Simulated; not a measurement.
# F6RuPb, PBE: a self-consistent calculation at fixed positions

Program: an electronic-structure code (development build), plane waves with its own PAW datasets. The cell is a known structure type with other elements put in, at an estimated volume. It was generated, and needn't be a real material.

## Input

Lengths are in Å, energies in eV and positions fractional. Keys for the starting density, mixing and convergence are left out.

```yaml
crystal:
  lattice:
    - [0.0, 4.108308, 4.108308]
    - [4.108308, 0.0, 4.108308]
    - [4.108308, 4.108308, 0.0]
  atoms:
    - { symbol: F, position: [0.75, 0.25, 0.25] }
    - { symbol: F, position: [0.25, 0.75, 0.25] }
    - { symbol: F, position: [0.25, 0.75, 0.75] }
    - { symbol: F, position: [0.75, 0.25, 0.75] }
    - { symbol: F, position: [0.25, 0.25, 0.75] }
    - { symbol: F, position: [0.75, 0.75, 0.25] }
    - { symbol: Ru, position: [0.5, 0.5, 0.5] }
    - { symbol: Pb, position: [0.0, 0.0, 0.0] }
kpoints:
  mp_grid: { grid: [4, 4, 4], shift: [0.0, 0.0, 0.0] }
magnetization:
  spin_polarized: false
scf:
  occupations: { method: fermi_dirac }
  lower_state_search: "off"
hamiltonian:
  pseudopotentials: { kind: paw }
  xc: pbe
basis:
  ecutwfc: 420
```

## Result

- Free energy: -22631.0686 eV per cell, -2828.8836 eV per atom (its zero depends on the PAW datasets)
- Energy extrapolated to zero smearing: -22630.9034 eV per cell
- Valence electrons: 72
- k-points at the start of the run: 8
- Spin: not polarised

Electrons near each atom are the smooth valence density's integral over a sphere (radii in Å: F 0.96, Ru 1.40, Pb 1.40). The spheres may overlap, only waves up to 11 Å⁻¹ are summed, and the values aren't ionic charges.

| Atom | Electrons |
|---|---|
| F 1 | 6.73 |
| F 2 | 6.73 |
| F 3 | 6.73 |
| F 4 | 6.73 |
| F 5 | 6.73 |
| F 6 | 6.73 |
| Ru 7 | 15.01 |
| Pb 8 | 12.41 |

Long-wave Fourier components of the smooth valence density, as its integral over the cell times exp(-iG·r), in electrons:

| h k l | d, Å | Re | Im |
|---|---|---|---|
| 0 0 1 | 4.744 | -2.28 | 0.00 |
| 0 1 0 | 4.744 | -2.28 | 0.00 |
| 1 0 0 | 4.744 | -2.28 | 0.00 |
| 1 1 1 | 4.744 | -2.28 | 0.00 |
| 0 1 1 | 4.108 | 33.5 | 0.00 |
| 1 0 1 | 4.108 | 33.5 | 0.00 |
| 1 1 0 | 4.108 | 33.5 | 0.00 |
| 0 1 -1 | 2.905 | 5.66 | 0.00 |
| 1 0 -1 | 2.905 | 5.66 | 0.00 |
| 1 1 2 | 2.905 | 5.66 | 0.00 |
| 1 2 1 | 2.905 | 5.66 | 0.00 |
| 1 -1 0 | 2.905 | 5.66 | 0.00 |
| 2 1 1 | 2.905 | 5.66 | 0.00 |
| 0 1 2 | 2.477 | -1.83 | 0.00 |

This state isn't known to be the ground state.
